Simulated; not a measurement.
# Al2F10Mn2, PBE: a self-consistent calculation at fixed positions

Program: an electronic-structure code (development build), plane waves with its own PAW datasets. The cell is strained, with displaced atoms. It was generated, and needn't be a real material.

## Input

Lengths are in Å, energies in eV and positions fractional. Keys for the starting density, mixing and convergence are left out.

```yaml
crystal:
  lattice:
    - [-9.392931, -0.114849, 0.100531]
    - [-0.037725, 0.019004, 3.493104]
    - [0.040428, 4.844402, 1.772696]
  atoms:
    - { symbol: Al, position: [0.747259, 0.810716, 0.408451] }
    - { symbol: Al, position: [0.250818, 0.233993, 0.595513] }
    - { symbol: F, position: [0.88865, 0.720995, 0.657895] }
    - { symbol: F, position: [0.114172, 0.380952, 0.348819] }
    - { symbol: F, position: [0.617947, 0.734664, 0.658894] }
    - { symbol: F, position: [0.387052, 0.374684, 0.33283] }
    - { symbol: F, position: [0.754742, 0.296904, 0.386816] }
    - { symbol: F, position: [0.248783, 0.673629, 0.621642] }
    - { symbol: F, position: [0.884505, 0.941721, 0.136914] }
    - { symbol: F, position: [0.112846, 0.070513, 0.872596] }
    - { symbol: F, position: [0.613527, 0.937906, 0.122608] }
    - { symbol: F, position: [0.386425, 0.071395, 0.871024] }
    - { symbol: Mn, position: [0.996323, 0.497085, 0.001964] }
    - { symbol: Mn, position: [0.500196, 0.49709, 0.007357] }
kpoints:
  mp_grid: { grid: [2, 6, 4], shift: [0.5, 0.0, 0.0] }
magnetization:
  spin_polarized: false
scf:
  occupations: { method: fermi_dirac }
  lower_state_search: "off"
hamiltonian:
  pseudopotentials: { kind: paw }
  xc: pbe
basis:
  ecutwfc: 420
```

## Result

- Free energy: -16963.4021 eV per cell, -1211.6716 eV per atom (its zero depends on the PAW datasets)
- Energy extrapolated to zero smearing: -16963.1526 eV per cell
- Valence electrons: 106
- k-points at the start of the run: 24
- Spin: not polarised

Electrons near each atom are the smooth valence density's integral over a sphere (radii in Å: Al 1.40, F 0.96, Mn 1.40). The spheres may overlap, only waves up to 11 Å⁻¹ are summed, and the values aren't ionic charges.

| Atom | Electrons |
|---|---|
| Al 1 | 5.13 |
| Al 2 | 5.32 |
| F 3 | 6.79 |
| F 4 | 6.79 |
| F 5 | 6.78 |
| F 6 | 6.78 |
| F 7 | 6.87 |
| F 8 | 6.88 |
| F 9 | 6.75 |
| F 10 | 6.74 |
| F 11 | 6.76 |
| F 12 | 6.76 |
| Mn 13 | 14.40 |
| Mn 14 | 14.43 |

Long-wave Fourier components of the smooth valence density, as its integral over the cell times exp(-iG·r), in electrons:

| h k l | d, Å | Re | Im |
|---|---|---|---|
| 1 0 0 | 9.389 | 0.33 | 0.49 |
| 0 0 1 | 4.834 | 17.1 | -0.55 |
| 2 0 0 | 4.695 | 16.7 | 0.73 |
| 1 0 -1 | 4.341 | -8.57 | -0.51 |
| 1 0 1 | 4.255 | 6.60 | 0.43 |
| 2 0 -1 | 3.410 | 31.1 | 1.32 |
| 2 0 1 | 3.327 | 32.6 | -0.48 |
| 0 1 1 | 3.296 | -15.2 | 2.79 |
| 0 1 0 | 3.273 | -14.7 | 1.81 |
| 3 0 0 | 3.130 | -0.28 | 0.50 |
| 1 1 1 | 3.122 | 8.46 | -6.47 |
| 1 1 0 | 3.118 | -9.30 | 5.44 |
| 1 -1 -1 | 3.099 | -7.51 | -4.51 |
| 1 -1 0 | 3.063 | 8.16 | 5.37 |

This state isn't known to be the ground state.
